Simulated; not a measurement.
# Cs2Cu4Br6, PBE: a self-consistent calculation at fixed positions

Program: an electronic-structure code (development build), plane waves with its own PAW datasets. The cell is disordered. It was generated, and needn't be a real material.

## Input

Lengths are in Å, energies in eV and positions fractional. Keys for the starting density, mixing and convergence are left out.

```yaml
crystal:
  lattice:
    - [7.753574, -0.014067, -0.22717]
    - [0.690459, 7.310431, -0.009889]
    - [-0.944924, 1.290175, 6.567312]
  atoms:
    - { symbol: Cs, position: [0.431365, 0.227677, 0.74117] }
    - { symbol: Cs, position: [0.121168, 0.750675, 0.766223] }
    - { symbol: Cu, position: [0.270471, 0.278132, 0.196722] }
    - { symbol: Cu, position: [0.637769, 0.441189, 0.337591] }
    - { symbol: Cu, position: [0.859012, 0.344047, 0.955711] }
    - { symbol: Cu, position: [0.018169, 0.983506, 0.201083] }
    - { symbol: Br, position: [0.211603, 0.622483, 0.309826] }
    - { symbol: Br, position: [0.86168, 0.659126, 0.144039] }
    - { symbol: Br, position: [0.73132, 0.942347, 0.407548] }
    - { symbol: Br, position: [0.001117, 0.310633, 0.424052] }
    - { symbol: Br, position: [0.382605, 0.91038, 0.405836] }
    - { symbol: Br, position: [0.515265, 0.796368, 0.092039] }
kpoints:
  mp_grid: { grid: [3, 3, 3], shift: [0.5, 0.5, 0.5] }
magnetization:
  spin_polarized: false
scf:
  occupations: { method: fermi_dirac }
  lower_state_search: "off"
hamiltonian:
  pseudopotentials: { kind: paw }
  xc: pbe
basis:
  ecutwfc: 420
```

## Result

- Free energy: -54538.2552 eV per cell, -4544.8546 eV per atom (its zero depends on the PAW datasets)
- Energy extrapolated to zero smearing: -54538.1403 eV per cell
- Valence electrons: 136
- k-points at the start of the run: 14
- Spin: not polarised

Electrons near each atom are the smooth valence density's integral over a sphere (radii in Å: Cs 1.40, Cu 1.40, Br 1.40). The spheres may overlap, only waves up to 11 Å⁻¹ are summed, and the values aren't ionic charges.

| Atom | Electrons |
|---|---|
| Cs 1 | 6.68 |
| Cs 2 | 6.69 |
| Cu 3 | 18.03 |
| Cu 4 | 17.92 |
| Cu 5 | 17.97 |
| Cu 6 | 18.01 |
| Br 7 | 6.06 |
| Br 8 | 6.03 |
| Br 9 | 6.04 |
| Br 10 | 6.05 |
| Br 11 | 6.07 |
| Br 12 | 6.08 |

Long-wave Fourier components of the smooth valence density, as its integral over the cell times exp(-iG·r), in electrons:

| h k l | d, Å | Re | Im |
|---|---|---|---|
| 1 0 0 | 7.585 | 14.3 | 1.02 |
| 0 1 0 | 7.172 | -8.22 | -22.4 |
| 0 0 1 | 6.535 | 10.7 | -52.7 |
| 1 1 0 | 5.572 | 11.4 | -15.2 |
| 1 0 -1 | 5.489 | 22.0 | 6.61 |
| 0 1 1 | 5.380 | -7.81 | -9.31 |
| 1 -1 0 | 4.912 | 10.6 | -15.0 |
| 1 0 1 | 4.545 | 12.6 | -0.86 |
| 1 -1 -1 | 4.520 | -0.75 | 38.6 |
| 0 1 -1 | 4.421 | 4.96 | -7.69 |
| 1 1 1 | 4.267 | -9.21 | -16.3 |
| 1 1 -1 | 4.213 | 2.46 | -3.72 |
| 2 0 0 | 3.793 | -2.31 | 3.74 |
| 2 0 -1 | 3.587 | 14.8 | 16.9 |

This state isn't known to be the ground state.
